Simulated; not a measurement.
# Li8Zn4Si4, r2SCAN: a self-consistent calculation at fixed positions

Program: an electronic-structure code (development build), plane waves with its own PAW datasets. The cell is a slab in vacuum. It was generated, and needn't be a real material.

## Input

Lengths are in Å, energies in eV and positions fractional. Keys for the starting density, mixing and convergence are left out.

```yaml
crystal:
  lattice:
    - [16.559627, 0.0, 0.0]
    - [0.106109, 4.158885, 0.0]
    - [0.0, 0.0, 19.69953693]
  atoms:
    - { symbol: Li, position: [0.050565, 0.919146, 0.50448718] }
    - { symbol: Li, position: [0.93779, 0.374114, 0.44874568] }
    - { symbol: Zn, position: [0.368133, 0.412888, 0.56657371] }
    - { symbol: Zn, position: [0.612761, 0.439694, 0.5514545] }
    - { symbol: Li, position: [0.538257, 0.919126, 0.50397811] }
    - { symbol: Li, position: [0.449927, 0.30245, 0.43148222] }
    - { symbol: Zn, position: [0.138442, 0.398628, 0.56851778] }
    - { symbol: Zn, position: [0.851871, 0.344905, 0.55514995] }
    - { symbol: Si, position: [0.867025, 0.889054, 0.500012] }
    - { symbol: Si, position: [0.114441, 0.41466, 0.43720947] }
    - { symbol: Li, position: [0.69917, 0.887623, 0.49823437] }
    - { symbol: Li, position: [0.301307, 0.439323, 0.44614259] }
    - { symbol: Li, position: [0.204716, 0.892651, 0.50339631] }
    - { symbol: Li, position: [0.798824, 0.388324, 0.4432801] }
    - { symbol: Si, position: [0.38058, 0.874607, 0.51820588] }
    - { symbol: Si, position: [0.606838, 0.432088, 0.44129779] }
kpoints:
  mp_grid: { grid: [1, 4, 1], shift: [0.5, 0.5, 0.0] }
magnetization:
  spin_polarized: false
scf:
  occupations: { method: fermi_dirac }
  lower_state_search: "off"
hamiltonian:
  pseudopotentials: { kind: paw }
  xc: r2scan
efield:
  axis: 3
  dipole_correction: true
basis:
  ecutwfc: 500
```

## Result

- Free energy: -17492.8142 eV per cell, -1093.3009 eV per atom (its zero depends on the PAW datasets)
- Energy extrapolated to zero smearing: -17492.7068 eV per cell
- Valence electrons: 88
- k-points at the start of the run: 2
- Spin: not polarised

Electrons near each atom are the smooth valence density's integral over a sphere (radii in Å: Li 1.40, Zn 1.40, Si 1.40). The spheres may overlap, only waves up to 11 Å⁻¹ are summed, and the values aren't ionic charges.

| Atom | Electrons |
|---|---|
| Li 1 | 2.61 |
| Li 2 | 2.70 |
| Zn 3 | 11.31 |
| Zn 4 | 11.23 |
| Li 5 | 2.83 |
| Li 6 | 2.52 |
| Zn 7 | 10.97 |
| Zn 8 | 11.28 |
| Si 9 | 3.39 |
| Si 10 | 2.91 |
| Li 11 | 2.65 |
| Li 12 | 2.55 |
| Li 13 | 2.64 |
| Li 14 | 2.71 |
| Si 15 | 3.37 |
| Si 16 | 3.18 |

Long-wave Fourier components of the smooth valence density, as the integral over the cell of the density times exp(-iG·r), in electrons:

| h k l | d, Å | Re | Im |
|---|---|---|---|
| 0 0 1 | 19.700 | -81.9 | 11.2 |
| 1 0 0 | 16.554 | -2.89 | -0.51 |
| 1 0 1 | 12.674 | 4.71 | -0.74 |
| 1 0 -1 | 12.674 | 0.77 | 0.39 |
| 0 0 2 | 9.850 | 65.3 | -20.4 |
| 1 0 2 | 8.465 | -5.50 | 3.09 |
| 1 0 -2 | 8.465 | 0.89 | 0.81 |
| 2 0 0 | 8.277 | -3.38 | 0.50 |
| 2 0 1 | 7.631 | 2.36 | -2.65 |
| 2 0 -1 | 7.631 | 3.90 | 1.47 |
| 0 0 3 | 6.566 | -42.5 | 26.2 |
| 2 0 2 | 6.337 | -1.36 | 4.30 |
| 2 0 -2 | 6.337 | -3.50 | -2.88 |
| 1 0 3 | 6.104 | 4.84 | -5.81 |

This state isn't known to be the ground state.
